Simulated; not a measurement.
# LuFe2O4, r2SCAN0: a self-consistent calculation at fixed positions

Program: an electronic-structure code (development build), plane waves with its own PAW datasets. The cell matches entry 9007824 of the Crystallography Open Database, at 1.005 times its volume per atom.

## Input

Lengths are in Å, energies in eV and positions fractional. Keys for the starting density, mixing and convergence are left out.

```yaml
crystal:
  lattice:
    - [3.446542, 0.0, 0.0]
    - [-1.723271, 2.984796, 0.0]
    - [0.0, -1.98986, 8.441223]
  atoms:
    - { symbol: Lu, position: [0.0, 0.0, 0.0] }
    - { symbol: Fe, position: [0.21518, 0.43036, 0.64554] }
    - { symbol: Fe, position: [0.78482, 0.56964, 0.35446] }
    - { symbol: O, position: [0.1281, 0.2562, 0.3843] }
    - { symbol: O, position: [0.8719, 0.7438, 0.6157] }
    - { symbol: O, position: [0.2926, 0.5852, 0.8778] }
    - { symbol: O, position: [0.7074, 0.4148, 0.1222] }
kpoints:
  mp_grid: { grid: [4, 4, 1], shift: [0, 0, 0] }
magnetization:
  spin_polarized: false
scf:
  occupations: { method: cold, width: 0.0102 }
hamiltonian:
  pseudopotentials: { kind: paw }
  xc: r2scan0
basis:
  ecutwfc: 500
```

## Result

The hybrid ran on the mesh above. Its free energy and density were then corrected to a 6×6×2 mesh, by adding the change that an r2SCAN run showed between the two meshes.

- Free energy: -25980.0556 eV per cell, -3711.4365 eV per atom (its zero depends on the PAW datasets)
- Valence electrons: 81
- k-points at the start of the run: 7
- Spin: not polarised

Electrons near each atom are the smooth valence density's integral over a sphere (radii in Å: Lu 1.40, Fe 1.40, O 0.95). The spheres may overlap, only waves up to 11 Å⁻¹ are summed, and the values aren't ionic charges.

| Atom | Electrons |
|---|---|
| Lu 1 | 23.04 |
| Fe 2 | 15.75 |
| Fe 3 | 15.75 |
| O 4 | 5.70 |
| O 5 | 5.70 |
| O 6 | 5.81 |
| O 7 | 5.81 |

Long-wave Fourier components of the smooth valence density, as its integral over the cell times exp(-iG·r), in electrons:

| h k l | d, Å | Re | Im |
|---|---|---|---|
| 0 0 1 | 8.441 | 4.76 | 0.00 |
| 0 0 2 | 4.221 | 15.1 | 0.00 |
| 0 1 -1 | 2.964 | 25.9 | 0.00 |
| 1 0 0 | 2.964 | 25.8 | 0.00 |
| 1 -1 0 | 2.964 | 25.8 | 0.00 |
| 0 1 0 | 2.905 | -11.4 | 0.00 |
| 1 0 -1 | 2.905 | -11.4 | 0.00 |
| 1 -1 1 | 2.905 | -11.4 | 0.00 |
| 0 0 3 | 2.814 | 35.6 | 0.00 |
| 0 1 -2 | 2.700 | 25.5 | 0.00 |
| 1 0 1 | 2.700 | 25.5 | 0.00 |
| 1 -1 -1 | 2.700 | 25.5 | 0.00 |
| 0 1 1 | 2.571 | 20.8 | 0.00 |
| 1 0 -2 | 2.571 | 20.9 | 0.00 |

This state isn't known to be the ground state.
